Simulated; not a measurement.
# C6B2Cs2Ca4, a composed functional: a self-consistent calculation at fixed positions

Program: an electronic-structure code (development build), plane waves with its own PAW datasets. The cell is disordered. It was generated, and needn't be a real material.

## Input

Lengths are in Å, energies in eV and positions fractional. Keys for the starting density, mixing and convergence are left out.

```yaml
crystal:
  lattice:
    - [5.734971, 0.324432, 0.10144]
    - [-0.806897, 5.877339, 0.038485]
    - [-0.141159, -1.554215, 7.010799]
  atoms:
    - { symbol: C, position: [0.770168, 0.935682, 0.285009] }
    - { symbol: C, position: [0.068029, 0.289751, 0.725097] }
    - { symbol: C, position: [0.331678, 0.365135, 0.858916] }
    - { symbol: C, position: [0.860847, 0.674023, 0.160069] }
    - { symbol: B, position: [0.690804, 0.477539, 0.27978] }
    - { symbol: B, position: [0.760794, 0.244547, 0.765393] }
    - { symbol: C, position: [0.992478, 0.789434, 0.40791] }
    - { symbol: C, position: [0.155442, 0.795248, 0.666779] }
    - { symbol: Cs, position: [0.689653, 0.662861, 0.666653] }
    - { symbol: Cs, position: [0.384499, 0.090706, 0.473548] }
    - { symbol: Ca, position: [0.063232, 0.012045, 0.963958] }
    - { symbol: Ca, position: [0.106655, 0.430075, 0.2591] }
    - { symbol: Ca, position: [0.557839, 0.16108, 0.032408] }
    - { symbol: Ca, position: [0.466392, 0.68958, 0.090807] }
kpoints:
  mp_grid: { grid: [3, 3, 3], shift: [0.0, 0.5, 0.5] }
magnetization:
  spin_polarized: false
scf:
  occupations: { method: fermi_dirac }
  lower_state_search: "off"
hamiltonian:
  pseudopotentials: { kind: paw }
  xc:
    exchange: { pbe: { weight: 1.0, kappa: 0.678, mu: 0.169 } }
    correlation: pbe
basis:
  ecutwfc: 420
```

## Result

- Free energy: -20218.9618 eV per cell, -1444.2116 eV per atom (its zero depends on the PAW datasets)
- Energy extrapolated to zero smearing: -20218.8128 eV per cell
- Valence electrons: 88
- k-points at the start of the run: 14
- Spin: not polarised

Electrons near each atom are the smooth valence density's integral over a sphere (radii in Å: C 1.06, B 1.15, Cs 1.40, Ca 1.40). The spheres may overlap, only waves up to 11 Å⁻¹ are summed, and the values aren't ionic charges.

| Atom | Electrons |
|---|---|
| C 1 | 3.50 |
| C 2 | 3.44 |
| C 3 | 3.49 |
| C 4 | 3.70 |
| B 5 | 2.63 |
| B 6 | 2.46 |
| C 7 | 3.43 |
| C 8 | 3.24 |
| Cs 9 | 6.79 |
| Cs 10 | 6.81 |
| Ca 11 | 8.71 |
| Ca 12 | 8.77 |
| Ca 13 | 8.88 |
| Ca 14 | 8.87 |

Long-wave Fourier components of the smooth valence density, as its integral over the cell times exp(-iG·r), in electrons:

| h k l | d, Å | Re | Im |
|---|---|---|---|
| 0 0 1 | 7.026 | 10.9 | -7.09 |
| 0 1 0 | 5.785 | 1.96 | 0.89 |
| 1 0 0 | 5.724 | -0.21 | -1.65 |
| 0 1 -1 | 5.004 | -1.62 | -8.97 |
| 1 0 -1 | 4.508 | -7.16 | -0.48 |
| 1 0 1 | 4.370 | -3.51 | 0.17 |
| 1 -1 0 | 4.253 | 6.25 | -2.42 |
| 0 1 1 | 4.071 | 6.65 | 0.28 |
| 1 1 0 | 3.907 | -5.41 | 1.32 |
| 1 -1 1 | 3.865 | 7.79 | 10.6 |
| 1 1 -1 | 3.676 | 4.01 | -7.38 |
| 0 0 2 | 3.513 | -0.57 | -5.23 |
| 1 -1 -1 | 3.447 | -1.42 | -0.02 |
| 0 1 -2 | 3.324 | 7.16 | -6.80 |

This state isn't known to be the ground state.
